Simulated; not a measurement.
# Sm2Sb2, r2SCAN: a self-consistent calculation at fixed positions

Program: an electronic-structure code (development build), plane waves with its own PAW datasets. The cell is a known structure type with other elements put in, at an estimated volume. It was generated, and needn't be a real material.

## Input

Lengths are in Å, energies in eV and positions fractional. Keys for the starting density, mixing and convergence are left out.

```yaml
crystal:
  lattice:
    - [6.15590382, 3.07795191, 3.07795191]
    - [3.07795191, 6.15590382, 3.07795191]
    - [3.07795191, 3.07795191, 6.15590382]
  atoms:
    - { symbol: Sm, position: [0.0, 0.0, 0.0], spin: 5.0 }
    - { symbol: Sm, position: [0.5, 0.5, 0.5], spin: -5.0 }
    - { symbol: Sb, position: [0.25, 0.25, 0.25] }
    - { symbol: Sb, position: [0.75, 0.75, 0.75] }
kpoints:
  mp_grid: { grid: [5, 5, 5], shift: [0.5, 0.5, 0.5] }
magnetization:
  spin_polarized: true
scf:
  occupations: { method: fermi_dirac, width: 0.0372 }
hamiltonian:
  pseudopotentials: { kind: paw }
  xc: r2scan
basis:
  ecutwfc: 500
```

## Result

- Free energy: -29519.1854 eV per cell, -7379.7964 eV per atom (its zero depends on the PAW datasets)
- Energy extrapolated to zero smearing: -29519.1732 eV per cell
- Valence electrons: 62
- k-points at the start of the run: 63 (the crystal's symmetry wasn't imposed)
- Spin: collinear
- Total spin moment of the cell: about 0.0 μB

Electrons near each atom are the smooth valence density's integral over a sphere (radii in Å: Sm 1.40, Sb 1.40). The spheres may overlap, only waves up to 11 Å⁻¹ are summed, and the values aren't ionic charges. The spin moments are the program's own, from other spheres that don't overlap.

| Atom | Electrons | Spin moment, μB |
|---|---|---|
| Sm 1 | 13.71 | 5.40 |
| Sm 2 | 13.71 | -5.40 |
| Sb 3 | 13.38 | 0.00 |
| Sb 4 | 13.38 | 0.00 |

Long-wave Fourier components of the smooth valence density, as its integral over the cell times exp(-iG·r), in electrons:

| h k l | d, Å | Re | Im |
|---|---|---|---|
| 1 0 1 | 3.554 | -0.36 | 0.00 |
| 0 1 1 | 3.554 | -0.36 | 0.00 |
| 1 1 0 | 3.554 | -0.36 | 0.00 |
| 2 2 2 | 3.554 | -0.35 | 0.00 |
| 1 1 2 | 3.078 | 36.0 | 0.00 |
| 1 2 1 | 3.078 | 36.0 | 0.00 |
| 2 1 1 | 3.078 | 36.0 | 0.00 |
| 0 1 -1 | 2.176 | 24.6 | 0.00 |
| 1 -1 0 | 2.176 | 24.6 | 0.00 |
| 1 0 -1 | 2.176 | 24.6 | 0.00 |
| 2 3 3 | 2.176 | 24.6 | 0.00 |
| 3 2 3 | 2.176 | 24.6 | 0.00 |
| 3 3 2 | 2.176 | 24.6 | 0.00 |
| 1 3 2 | 1.856 | -1.56 | 0.00 |

This state isn't known to be the ground state. An open f shell has many self-consistent states, and a run often ends in a higher one.
